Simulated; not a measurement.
# Ir5PdMo2, PBE: a self-consistent calculation at fixed positions

Program: an electronic-structure code (development build), plane waves with its own PAW datasets. The cell is a crystal's, with a point defect. It was generated, and needn't be a real material.

## Input

Lengths are in Å, energies in eV and positions fractional. Keys for the starting density, mixing and convergence are left out.

```yaml
crystal:
  lattice:
    - [2.882267, 4.870936, -0.057647]
    - [-2.899383, 4.880818, 0.215471]
    - [-0.218265, 0.072819, 4.29671]
  atoms:
    - { symbol: Ir, position: [0.843668, 0.828199, 0.26233] }
    - { symbol: Ir, position: [0.184163, 0.645009, 0.773675] }
    - { symbol: Pd, position: [0.317461, 0.841503, 0.241953] }
    - { symbol: Ir, position: [0.192733, 0.144498, 0.767109] }
    - { symbol: Ir, position: [0.834821, 0.354184, 0.240537] }
    - { symbol: Ir, position: [0.674425, 0.159624, 0.764674] }
    - { symbol: Mo, position: [0.346158, 0.316627, 0.288422] }
    - { symbol: Mo, position: [0.667504, 0.67506, 0.785574] }
kpoints:
  mp_grid: { grid: [4, 4, 4], shift: [0.0, 0.0, 0.0] }
magnetization:
  spin_polarized: false
scf:
  occupations: { method: fermi_dirac }
  lower_state_search: "off"
hamiltonian:
  pseudopotentials: { kind: paw }
  xc: pbe
basis:
  ecutwfc: 420
```

## Result

- Free energy: -76561.8946 eV per cell, -9570.2368 eV per atom (its zero depends on the PAW datasets)
- Energy extrapolated to zero smearing: -76561.7983 eV per cell
- Valence electrons: 131
- k-points at the start of the run: 36
- Spin: not polarised

Electrons near each atom are the smooth valence density's integral over a sphere (radii in Å: Ir 1.40, Pd 1.40, Mo 1.40). The spheres may overlap, only waves up to 11 Å⁻¹ are summed, and the values aren't ionic charges.

| Atom | Electrons |
|---|---|
| Ir 1 | 16.12 |
| Ir 2 | 16.09 |
| Pd 3 | 17.68 |
| Ir 4 | 16.17 |
| Ir 5 | 16.13 |
| Ir 6 | 16.13 |
| Mo 7 | 12.80 |
| Mo 8 | 12.82 |

Long-wave Fourier components of the smooth valence density, as its integral over the cell times exp(-iG·r), in electrons:

| h k l | d, Å | Re | Im |
|---|---|---|---|
| 0 1 0 | 4.961 | 4.33 | 2.11 |
| 1 0 0 | 4.957 | 0.80 | -3.25 |
| 1 1 0 | 4.874 | 1.40 | -0.94 |
| 0 0 1 | 4.280 | 4.81 | -1.63 |
| 0 1 1 | 3.416 | 5.54 | 2.62 |
| 1 0 -1 | 3.353 | -3.03 | 3.62 |
| 1 1 1 | 3.270 | -5.02 | -4.89 |
| 1 1 -1 | 3.165 | 8.18 | -2.72 |
| 1 0 1 | 3.137 | 3.64 | -1.62 |
| 0 1 -1 | 3.090 | -5.83 | 2.07 |
| 1 -1 0 | 2.880 | -6.17 | -4.44 |
| 1 2 0 | 2.831 | -2.17 | 0.41 |
| 2 1 0 | 2.829 | -5.84 | -1.54 |
| 1 -1 -1 | 2.506 | 2.17 | -1.35 |

This state isn't known to be the ground state.
